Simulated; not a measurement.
# Sn2O4, PBE: a self-consistent calculation at fixed positions

Program: an electronic-structure code (development build), plane waves with its own PAW datasets. The cell matches entry 2104743 of the Crystallography Open Database, at 1.003 times its volume per atom.

## Input

Lengths are in Å, energies in eV and positions fractional. Keys for the starting density, mixing and convergence are left out.

```yaml
crystal:
  lattice:
    - [4.73989602, 0.0, 0.0]
    - [0.0, 4.73989602, 0.0]
    - [0.0, 0.0, 3.19014409]
  atoms:
    - { symbol: Sn, position: [0.0, 0.0, 0.0] }
    - { symbol: Sn, position: [0.5, 0.5, 0.5] }
    - { symbol: O, position: [0.3053, 0.3053, 0.0] }
    - { symbol: O, position: [0.1947, 0.8053, 0.5] }
    - { symbol: O, position: [0.6947, 0.6947, 0.0] }
    - { symbol: O, position: [0.8053, 0.1947, 0.5] }
kpoints:
  mp_grid: { grid: [4, 4, 6], shift: [0.0, 0.0, 0.0] }
magnetization:
  spin_polarized: false
scf:
  occupations: { method: fermi_dirac, width: 0.0123 }
  lower_state_search: "off"
hamiltonian:
  pseudopotentials: { kind: paw }
  xc: pbe
basis:
  ecutwfc: 420
```

## Result

- Free energy: -14317.8538 eV per cell, -2386.3090 eV per atom (its zero depends on the PAW datasets)
- Energy extrapolated to zero smearing: -14317.8538 eV per cell
- Valence electrons: 52
- k-points at the start of the run: 24
- Spin: not polarised

Electrons near each atom are the smooth valence density's integral over a sphere (radii in Å: Sn 1.40, O 0.95). The spheres may overlap, only waves up to 11 Å⁻¹ are summed, and the values aren't ionic charges.

| Atom | Electrons |
|---|---|
| Sn 1 | 12.75 |
| Sn 2 | 12.75 |
| O 3 | 5.78 |
| O 4 | 5.78 |
| O 5 | 5.78 |
| O 6 | 5.78 |

Long-wave Fourier components of the smooth valence density, as its integral over the cell times exp(-iG·r), in electrons:

| h k l | d, Å | Re | Im |
|---|---|---|---|
| 1 1 0 | 3.352 | 19.6 | 0.00 |
| 1 -1 0 | 3.352 | 19.6 | 0.00 |
| 0 1 1 | 2.647 | 8.81 | 0.00 |
| 0 1 -1 | 2.647 | 8.81 | 0.00 |
| 1 0 1 | 2.647 | 8.81 | 0.00 |
| 1 0 -1 | 2.647 | 8.81 | 0.00 |
| 0 2 0 | 2.370 | 1.67 | 0.00 |
| 2 0 0 | 2.370 | 1.67 | 0.00 |
| 1 1 1 | 2.311 | -12.9 | 0.00 |
| 1 1 -1 | 2.311 | -12.9 | 0.00 |
| 1 -1 1 | 2.311 | 12.9 | 0.00 |
| 1 -1 -1 | 2.311 | 12.9 | 0.00 |
| 1 2 0 | 2.120 | 7.95 | 0.00 |
| 1 -2 0 | 2.120 | -7.95 | 0.00 |

This state isn't known to be the ground state.
